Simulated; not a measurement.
# Ho2Cu2As4, r2SCAN: a self-consistent calculation at fixed positions

Program: an electronic-structure code (development build), plane waves with its own PAW datasets. The cell is a slab in vacuum. It was generated, and needn't be a real material.

## Input

Lengths are in Å, energies in eV and positions fractional. Keys for the starting density, mixing and convergence are left out.

```yaml
crystal:
  lattice:
    - [9.685932, 0.0, 0.0]
    - [-0.011447, -3.820949, 0.0]
    - [0.0, 0.0, 18.98523438]
  atoms:
    - { symbol: Ho, position: [0.242942, 0.241412, 0.45074699] }
    - { symbol: Ho, position: [0.76016, 0.730507, 0.54926323] }
    - { symbol: Cu, position: [0.504866, 0.258581, 0.55228364] }
    - { symbol: Cu, position: [0.501606, 0.737136, 0.45255758] }
    - { symbol: As, position: [0.004319, 0.249465, 0.55054073] }
    - { symbol: As, position: [0.000558, 0.752201, 0.44771636] }
    - { symbol: As, position: [0.340413, 0.753968, 0.54896061] }
    - { symbol: As, position: [0.65868, 0.249212, 0.44796982] }
kpoints:
  mp_grid: { grid: [2, 5, 1], shift: [0.0, 0.5, 0.0] }
magnetization:
  spin_polarized: false
scf:
  occupations: { method: fermi_dirac }
  lower_state_search: standard
hamiltonian:
  pseudopotentials: { kind: paw }
  xc: r2scan
efield:
  axis: 3
  dipole_correction: true
basis:
  ecutwfc: 500
```

## Result

- Free energy: -55378.0750 eV per cell, -6922.2594 eV per atom (its zero depends on the PAW datasets)
- Energy extrapolated to zero smearing: -55377.6860 eV per cell
- Valence electrons: 140
- k-points at the start of the run: 6
- Spin: not polarised

Electrons near each atom are the smooth valence density's integral over a sphere (radii in Å: Ho 1.40, Cu 1.40, As 1.40). The spheres may overlap, only waves up to 11 Å⁻¹ are summed, and the values aren't ionic charges.

| Atom | Electrons |
|---|---|
| Ho 1 | 18.94 |
| Ho 2 | 18.93 |
| Cu 3 | 18.57 |
| Cu 4 | 18.66 |
| As 5 | 13.92 |
| As 6 | 13.91 |
| As 7 | 14.14 |
| As 8 | 14.11 |

Long-wave Fourier components of the smooth valence density, as the integral over the cell of the density times exp(-iG·r), in electrons:

| h k l | d, Å | Re | Im |
|---|---|---|---|
| 0 0 1 | 18.985 | -132 | 0.12 |
| 1 0 0 | 9.686 | -21.6 | 0.24 |
| 0 0 2 | 9.493 | 108 | -0.21 |
| 1 0 1 | 8.628 | 16.4 | -0.56 |
| 1 0 -1 | 8.628 | 24.7 | 0.25 |
| 1 0 2 | 6.780 | -9.63 | 0.57 |
| 1 0 -2 | 6.780 | -25.1 | -0.72 |
| 0 0 3 | 6.328 | -74.5 | 0.25 |
| 1 0 3 | 5.298 | 2.30 | -0.22 |
| 1 0 -3 | 5.298 | 23.0 | 1.00 |
| 2 0 0 | 4.843 | 14.6 | -1.56 |
| 0 0 4 | 4.746 | 36.5 | -0.20 |
| 2 0 1 | 4.693 | -21.5 | 1.80 |
| 2 0 -1 | 4.693 | -5.84 | 0.99 |

This state isn't known to be the ground state. Spin polarisation was switched off, and a magnetic state may lie much lower.
